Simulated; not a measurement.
# CdSbS2, r2SCAN: a self-consistent calculation at fixed positions

Program: an electronic-structure code (development build), plane waves with its own PAW datasets. The cell is a known structure type with other elements put in, then strained and with its atoms displaced. It was generated, and needn't be a real material.

## Input

Lengths are in Å, energies in eV and positions fractional. Keys for the starting density, mixing and convergence are left out.

```yaml
crystal:
  lattice:
    - [1.831199, 3.06295, -0.044108]
    - [-1.794219, 3.0416, -0.013049]
    - [-0.058028, -0.061653, 6.790726]
  atoms:
    - { symbol: Cd, position: [0.099557, 0.879471, 0.008629] }
    - { symbol: Sb, position: [0.007554, 0.953121, 0.467502] }
    - { symbol: S, position: [0.335544, 0.388989, 0.234401] }
    - { symbol: S, position: [0.765821, 0.647834, 0.739952] }
kpoints:
  mp_grid: { grid: [6, 6, 3], shift: [0.5, 0.0, 0.5] }
magnetization:
  spin_polarized: false
scf:
  occupations: { method: fermi_dirac, width: 0.0985 }
  lower_state_search: "off"
hamiltonian:
  pseudopotentials: { kind: paw }
  xc: r2scan
basis:
  ecutwfc: 500
```

## Result

- Free energy: -16577.6332 eV per cell, -4144.4083 eV per atom (its zero depends on the PAW datasets)
- Energy extrapolated to zero smearing: -16577.6121 eV per cell
- Valence electrons: 47
- k-points at the start of the run: 54
- Spin: not polarised

Electrons near each atom are the smooth valence density's integral over a sphere (radii in Å: Cd 1.40, Sb 1.40, S 1.32). The spheres may overlap, only waves up to 11 Å⁻¹ are summed, and the values aren't ionic charges.

| Atom | Electrons |
|---|---|
| Cd 1 | 19.03 |
| Sb 2 | 13.17 |
| S 3 | 5.77 |
| S 4 | 5.41 |

Long-wave Fourier components of the smooth valence density, as its integral over the cell times exp(-iG·r), in electrons:

| h k l | d, Å | Re | Im |
|---|---|---|---|
| 0 0 1 | 6.789 | 5.49 | -3.59 |
| 0 0 2 | 3.395 | 17.0 | 1.25 |
| 1 0 0 | 3.133 | 19.1 | -8.17 |
| 0 1 0 | 3.101 | 14.8 | 12.5 |
| 1 1 0 | 3.052 | 19.4 | 5.21 |
| 1 0 -1 | 2.871 | 7.14 | -6.77 |
| 0 1 1 | 2.826 | -1.06 | 4.53 |
| 1 0 1 | 2.819 | -2.75 | -8.32 |
| 0 1 -1 | 2.815 | 3.75 | 7.92 |
| 1 1 -1 | 2.803 | 0.89 | 4.07 |
| 1 1 1 | 2.765 | 8.72 | -3.86 |
| 1 0 -2 | 2.330 | 16.5 | -8.77 |
| 0 1 2 | 2.295 | 15.8 | 11.1 |
| 1 1 -2 | 2.290 | 18.5 | 0.58 |

This state isn't known to be the ground state.
